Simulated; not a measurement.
# Na6Ru8, a composed functional: a self-consistent calculation at fixed positions

Program: an electronic-structure code (development build), plane waves with its own PAW datasets. The cell is a known structure type with other elements put in, at an estimated volume. It was generated, and needn't be a real material.

## Input

Lengths are in Å, energies in eV and positions fractional. Keys for the starting density, mixing and convergence are left out.

```yaml
crystal:
  lattice:
    - [0.0, 4.94974726, 4.94974726]
    - [4.94974726, 0.0, 4.94974726]
    - [4.94974726, 4.94974726, 0.0]
  atoms:
    - { symbol: Na, position: [0.125, 0.125, 0.125] }
    - { symbol: Na, position: [0.875, 0.875, 0.875] }
    - { symbol: Na, position: [0.5, 0.5, 0.5] }
    - { symbol: Na, position: [0.0, 0.5, 0.5] }
    - { symbol: Na, position: [0.5, 0.5, 0.0] }
    - { symbol: Na, position: [0.5, 0.0, 0.5] }
    - { symbol: Ru, position: [0.263, 0.263, 0.263] }
    - { symbol: Ru, position: [0.289, 0.737, 0.737] }
    - { symbol: Ru, position: [0.263, 0.263, 0.711] }
    - { symbol: Ru, position: [0.737, 0.289, 0.737] }
    - { symbol: Ru, position: [0.711, 0.263, 0.263] }
    - { symbol: Ru, position: [0.737, 0.737, 0.737] }
    - { symbol: Ru, position: [0.263, 0.711, 0.263] }
    - { symbol: Ru, position: [0.737, 0.737, 0.289] }
kpoints:
  mp_grid: { grid: [3, 3, 3], shift: [0.0, 0.0, 0.0] }
magnetization:
  spin_polarized: false
scf:
  occupations: { method: fermi_dirac }
  lower_state_search: "off"
hamiltonian:
  pseudopotentials: { kind: paw }
  xc: { exchange: r2scan, correlation: pbe }
basis:
  ecutwfc: 500
```

## Result

- Free energy: -56010.5962 eV per cell, -4000.7569 eV per atom (its zero depends on the PAW datasets)
- Energy extrapolated to zero smearing: -56010.1885 eV per cell
- Valence electrons: 182
- k-points at the start of the run: 4
- Spin: not polarised

Electrons near each atom are the smooth valence density's integral over a sphere (radii in Å: Na 1.40, Ru 1.40). The spheres may overlap, only waves up to 11 Å⁻¹ are summed, and the values aren't ionic charges.

| Atom | Electrons |
|---|---|
| Na 1 | 8.98 |
| Na 2 | 8.98 |
| Na 3 | 9.62 |
| Na 4 | 9.62 |
| Na 5 | 9.62 |
| Na 6 | 9.62 |
| Ru 7 | 14.89 |
| Ru 8 | 14.89 |
| Ru 9 | 14.89 |
| Ru 10 | 14.89 |
| Ru 11 | 14.89 |
| Ru 12 | 14.89 |
| Ru 13 | 14.89 |
| Ru 14 | 14.89 |

Long-wave Fourier components of the smooth valence density, as its integral over the cell times exp(-iG·r), in electrons:

| h k l | d, Å | Re | Im |
|---|---|---|---|
| 0 0 1 | 5.715 | -18.3 | 0.00 |
| 0 1 0 | 5.715 | -18.3 | 0.00 |
| 1 0 0 | 5.715 | -18.3 | 0.00 |
| 1 1 1 | 5.715 | 18.3 | 0.00 |
| 0 1 -1 | 3.500 | 16.3 | 0.00 |
| 1 0 -1 | 3.500 | 16.3 | 0.00 |
| 1 1 2 | 3.500 | -16.3 | 0.00 |
| 1 2 1 | 3.500 | -16.3 | 0.00 |
| 1 -1 0 | 3.500 | 16.3 | 0.00 |
| 2 1 1 | 3.500 | -16.3 | 0.00 |
| 0 1 2 | 2.985 | -19.1 | 0.00 |
| 0 2 1 | 2.985 | -19.1 | 0.00 |
| 1 0 2 | 2.985 | -19.1 | 0.00 |
| 1 2 2 | 2.985 | -19.1 | 0.00 |

This state isn't known to be the ground state.
